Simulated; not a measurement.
# FeY6Bi2, r2SCAN0: a self-consistent calculation at fixed positions

Program: an electronic-structure code (development build), plane waves with its own PAW datasets. The cell is a known structure type with other elements put in, at an estimated volume. It was generated, and needn't be a real material.

## Input

Lengths are in Å, energies in eV and positions fractional. Keys for the starting density, mixing and convergence are left out.

```yaml
crystal:
  lattice:
    - [8.259418, 0.0, 0.0]
    - [-4.129709, 7.15287, 0.0]
    - [0.0, 0.0, 4.183512]
  atoms:
    - { symbol: Fe, position: [0.0, 0.0, 0.5] }
    - { symbol: "Y", position: [0.235, 0.0, 0.0] }
    - { symbol: "Y", position: [0.765, 0.765, 0.0] }
    - { symbol: "Y", position: [0.0, 0.235, 0.0] }
    - { symbol: "Y", position: [0.601, 0.0, 0.5] }
    - { symbol: "Y", position: [0.399, 0.399, 0.5] }
    - { symbol: "Y", position: [0.0, 0.601, 0.5] }
    - { symbol: Bi, position: [0.3333, 0.6667, 0.0] }
    - { symbol: Bi, position: [0.6667, 0.3333, 0.0] }
kpoints:
  mp_grid: { grid: [2, 2, 3], shift: [0, 0, 0] }
magnetization:
  spin_polarized: false
scf:
  occupations: { method: fermi_dirac }
hamiltonian:
  pseudopotentials: { kind: paw }
  xc: r2scan0
basis:
  ecutwfc: 500
```

## Result

The hybrid ran on the mesh above. Its free energy and density were then corrected to a 3×3×4 mesh, by adding the change that an r2SCAN run showed between the two meshes.

- Free energy: -52459.3036 eV per cell, -5828.8115 eV per atom (its zero depends on the PAW datasets)
- Valence electrons: 112
- k-points at the start of the run: 6
- Spin: not polarised

Electrons near each atom are the smooth valence density's integral over a sphere (radii in Å: Fe 1.40, Y 1.40, Bi 1.40). The spheres may overlap, only waves up to 11 Å⁻¹ are summed, and the values aren't ionic charges.

| Atom | Electrons |
|---|---|
| Fe 1 | 15.62 |
| Y 2 | 8.85 |
| Y 3 | 8.85 |
| Y 4 | 8.85 |
| Y 5 | 8.75 |
| Y 6 | 8.75 |
| Y 7 | 8.75 |
| Bi 8 | 13.10 |
| Bi 9 | 13.10 |

Long-wave Fourier components of the smooth valence density, as its integral over the cell times exp(-iG·r), in electrons:

| h k l | d, Å | Re | Im |
|---|---|---|---|
| 1 0 0 | 7.153 | 7.37 | 0.00 |
| 0 1 0 | 7.153 | 7.37 | 0.00 |
| 1 -1 0 | 7.153 | 7.35 | 0.00 |
| 0 0 1 | 4.184 | 7.67 | 0.00 |
| 1 1 0 | 4.130 | 19.6 | 2.33 |
| 2 -1 0 | 4.130 | 19.6 | -2.33 |
| 1 -2 0 | 4.130 | 19.6 | 2.33 |
| 0 1 1 | 3.611 | -10.9 | 0.00 |
| 0 1 -1 | 3.611 | -10.9 | 0.00 |
| 1 0 1 | 3.611 | -10.9 | 0.00 |
| 1 0 -1 | 3.611 | -10.9 | 0.00 |
| 1 -1 1 | 3.611 | -10.9 | 0.00 |
| 1 -1 -1 | 3.611 | -10.9 | 0.00 |
| 2 0 0 | 3.576 | 6.94 | 0.00 |

This state isn't known to be the ground state.
